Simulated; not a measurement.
# COH2, r2SCAN: a self-consistent calculation at fixed positions

Program: an electronic-structure code (development build), plane waves with its own PAW datasets. The system is an isolated atom, molecule or cluster in a periodic box.

## Input

Lengths are in Å, energies in eV and positions fractional. Keys for the starting density, mixing and convergence are left out.

```yaml
crystal:
  lattice:
    - [10.545436, 0.0, 0.0]
    - [0.0, 10.937483, 0.0]
    - [0.0, 0.0, 9.996183]
  atoms:
    - { symbol: C, position: [0.535788797, 0.539263137, 0.439712767], spin: 2.0 }
    - { symbol: O, position: [0.48703553, 0.411839976, 0.495576273] }
    - { symbol: H, position: [0.568182206, 0.588160024, 0.523953933] }
    - { symbol: H, position: [0.431817794, 0.431708861, 0.560287233] }
kpoints:
  mp_grid: { grid: [1, 1, 1], shift: [0.0, 0.0, 0.0] }
magnetization:
  spin_polarized: true
scf:
  occupations: { method: fermi_dirac }
hamiltonian:
  pseudopotentials: { kind: paw }
  xc: r2scan
basis:
  ecutwfc: 500
```

## Result

- Free energy: -846.7343 eV per cell, -211.6836 eV per atom (its zero depends on the PAW datasets)
- Energy extrapolated to zero smearing: -846.7343 eV per cell
- Valence electrons: 12
- k-points at the start of the run: 1
- Spin: collinear
- Total spin moment of the cell: about 0.0 μB

Electrons near each atom are the smooth valence density's integral over a sphere (radii in Å: C 1.06, O 0.95, H 0.66). The spheres may overlap, only waves up to 11 Å⁻¹ are summed, and the values aren't ionic charges. The spin moments are the program's own, from other spheres that don't overlap.

| Atom | Electrons | Spin moment, μB |
|---|---|---|
| C 1 | 3.64 | -0.02 |
| O 2 | 5.86 | 0.04 |
| H 3 | 0.93 | 0.01 |
| H 4 | 1.26 | -0.01 |

Long-wave Fourier components of the smooth valence density, as its integral over the cell times exp(-iG·r), in electrons:

| h k l | d, Å | Re | Im |
|---|---|---|---|
| 0 1 0 | 10.938 | -10.3 | -2.15 |
| 1 0 0 | 10.545 | -11.3 | 0.43 |
| 0 0 1 | 9.996 | -11.1 | -1.29 |
| 1 1 0 | 7.592 | 8.97 | 1.70 |
| 1 -1 0 | 7.592 | 10.5 | -2.55 |
| 0 1 1 | 7.379 | 9.85 | 3.35 |
| 0 1 -1 | 7.379 | 9.25 | 0.98 |
| 1 0 1 | 7.255 | 10.8 | 0.87 |
| 1 0 -1 | 7.255 | 10.2 | -1.55 |
| 1 1 1 | 6.046 | -8.88 | -2.87 |
| 1 1 -1 | 6.046 | -7.73 | -0.73 |
| 1 -1 1 | 6.046 | -9.75 | 1.33 |
| 1 -1 -1 | 6.046 | -9.70 | 3.63 |
| 0 2 0 | 5.469 | 6.18 | 3.25 |

This state isn't known to be the ground state.
